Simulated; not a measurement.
# S4Eu2Nb2, PBE: a self-consistent calculation at fixed positions

Program: an electronic-structure code (development build), plane waves with its own PAW datasets. The cell is a known structure type with other elements put in, then strained and with its atoms displaced. It was generated, and needn't be a real material.

## Input

Lengths are in Å, energies in eV and positions fractional. Keys for the starting density, mixing and convergence are left out.

```yaml
crystal:
  lattice:
    - [1.760878, 3.177058, -0.101668]
    - [-1.847617, 3.227138, 0.083781]
    - [-0.71819, -0.039993, 14.910033]
  atoms:
    - { symbol: S, position: [0.349171, 0.340735, 0.129299] }
    - { symbol: S, position: [0.681975, 0.656607, 0.626416] }
    - { symbol: S, position: [0.320828, 0.348599, 0.37758] }
    - { symbol: S, position: [0.648434, 0.676074, 0.871338] }
    - { symbol: Eu, position: [0.990757, 0.010795, 0.000649] }
    - { symbol: Eu, position: [0.001718, 0.997608, 0.495931] }
    - { symbol: Nb, position: [0.995375, 0.996603, 0.249575] }
    - { symbol: Nb, position: [0.00263, 0.00477, 0.74788] }
kpoints:
  mp_grid: { grid: [6, 6, 2], shift: [0.0, 0.5, 0.0] }
magnetization:
  spin_polarized: false
scf:
  occupations: { method: fermi_dirac }
  lower_state_search: "off"
hamiltonian:
  pseudopotentials: { kind: paw }
  xc: pbe
basis:
  ecutwfc: 420
```

## Result

- Free energy: -30241.3922 eV per cell, -3780.1740 eV per atom (its zero depends on the PAW datasets)
- Energy extrapolated to zero smearing: -30240.5509 eV per cell
- Valence electrons: 84
- k-points at the start of the run: 36
- Spin: not polarised

Electrons near each atom are the smooth valence density's integral over a sphere (radii in Å: S 1.32, Eu 1.40, Nb 1.40). The spheres may overlap, only waves up to 11 Å⁻¹ are summed, and the values aren't ionic charges.

| Atom | Electrons |
|---|---|
| S 1 | 5.39 |
| S 2 | 5.36 |
| S 3 | 5.41 |
| S 4 | 5.37 |
| Eu 5 | 14.86 |
| Eu 6 | 14.91 |
| Nb 7 | 10.96 |
| Nb 8 | 10.96 |

Long-wave Fourier components of the smooth valence density, as its integral over the cell times exp(-iG·r), in electrons:

| h k l | d, Å | Re | Im |
|---|---|---|---|
| 0 0 1 | 14.853 | -0.37 | -0.41 |
| 0 0 2 | 7.427 | 6.91 | 0.29 |
| 0 0 3 | 4.951 | -0.19 | -1.38 |
| 0 0 4 | 3.713 | 25.0 | 1.96 |
| 1 1 0 | 3.201 | 29.4 | 0.16 |
| 0 1 0 | 3.172 | 28.3 | -0.39 |
| 0 1 1 | 3.157 | -6.17 | -0.80 |
| 1 1 -1 | 3.134 | -7.38 | 0.41 |
| 1 1 1 | 3.124 | 8.09 | -0.75 |
| 1 0 0 | 3.098 | 28.0 | 0.55 |
| 1 0 -1 | 3.088 | 5.60 | 1.01 |
| 0 1 -1 | 3.050 | 6.30 | -0.61 |
| 0 1 2 | 3.010 | 5.79 | -0.20 |
| 1 0 1 | 2.980 | -6.52 | 0.39 |

This state isn't known to be the ground state.
